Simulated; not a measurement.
# Mg4Ni4Ge4, PBEsol with spin-orbit coupling: a self-consistent calculation at fixed positions

Program: an electronic-structure code (development build), plane waves with its own PAW datasets. The cell is strained, with displaced atoms. It was generated, and needn't be a real material.

## Input

Lengths are in Å, energies in eV and positions fractional. Keys for the starting density, mixing and convergence are left out.

```yaml
crystal:
  lattice:
    - [6.316992, -0.095436, -0.122152]
    - [-0.06002, 4.193606, -0.019625]
    - [-0.13099, -0.033463, 6.885597]
  atoms:
    - { symbol: Mg, position: [0.992609, 0.241, 0.693046] }
    - { symbol: Mg, position: [0.482132, 0.772013, 0.210058] }
    - { symbol: Mg, position: [0.506422, 0.258979, 0.817272] }
    - { symbol: Mg, position: [0.98847, 0.724338, 0.309597] }
    - { symbol: Ni, position: [0.356718, 0.217964, 0.431241] }
    - { symbol: Ni, position: [0.155248, 0.768183, 0.964458] }
    - { symbol: Ni, position: [0.840612, 0.287584, 0.053438] }
    - { symbol: Ni, position: [0.661072, 0.772566, 0.552784] }
    - { symbol: Ge, position: [0.207831, 0.251129, 0.112922] }
    - { symbol: Ge, position: [0.292737, 0.743415, 0.644565] }
    - { symbol: Ge, position: [0.692885, 0.228035, 0.376138] }
    - { symbol: Ge, position: [0.788853, 0.759232, 0.876905] }
kpoints:
  mp_grid: { grid: [3, 4, 3], shift: [0.0, 0.0, 0.5] }
magnetization:
  noncollinear: true
  spin_orbit: true
scf:
  occupations: { method: gaussian, width: 0.0113 }
hamiltonian:
  pseudopotentials: { kind: paw_fr }
  xc: pbesol
basis:
  ecutwfc: 420
```

## Result

- Free energy: -47887.8076 eV per cell, -3990.6506 eV per atom (its zero depends on the PAW datasets)
- Energy extrapolated to zero smearing: -47887.8074 eV per cell
- Valence electrons: 168
- k-points at the start of the run: 19
- Spin: spinor wavefunctions, with every site's spin moment under 0.01 μB

Electrons near each atom are the smooth valence density's integral over a sphere (radii in Å: Mg 1.40, Ni 1.38, Ge 1.40). The spheres may overlap, only waves up to 11 Å⁻¹ are summed, and the values aren't ionic charges.

| Atom | Electrons |
|---|---|
| Mg 1 | 9.00 |
| Mg 2 | 9.18 |
| Mg 3 | 9.06 |
| Mg 4 | 9.01 |
| Ni 5 | 17.89 |
| Ni 6 | 17.94 |
| Ni 7 | 17.86 |
| Ni 8 | 17.90 |
| Ge 9 | 13.26 |
| Ge 10 | 13.08 |
| Ge 11 | 13.37 |
| Ge 12 | 13.21 |

Long-wave Fourier components of the smooth valence density, as its integral over the cell times exp(-iG·r), in electrons:

| h k l | d, Å | Re | Im |
|---|---|---|---|
| 0 0 1 | 6.881 | 2.48 | -2.18 |
| 1 0 0 | 6.311 | -2.29 | 1.47 |
| 1 0 -1 | 4.743 | 33.6 | -4.90 |
| 1 0 1 | 4.564 | 29.3 | -1.92 |
| 0 1 0 | 4.192 | 4.94 | 0.42 |
| 0 1 -1 | 3.597 | 14.1 | -0.99 |
| 0 1 1 | 3.564 | -26.6 | -0.59 |
| 1 -1 0 | 3.541 | -6.55 | -4.98 |
| 1 1 0 | 3.445 | -4.42 | -0.19 |
| 0 0 2 | 3.441 | 21.9 | 2.00 |
| 1 -1 -1 | 3.165 | -9.38 | -8.33 |
| 2 0 0 | 3.156 | -25.2 | 1.73 |
| 1 -1 1 | 3.132 | -19.1 | 0.08 |
| 1 1 -1 | 3.118 | 18.1 | -9.16 |

This state isn't known to be the ground state.
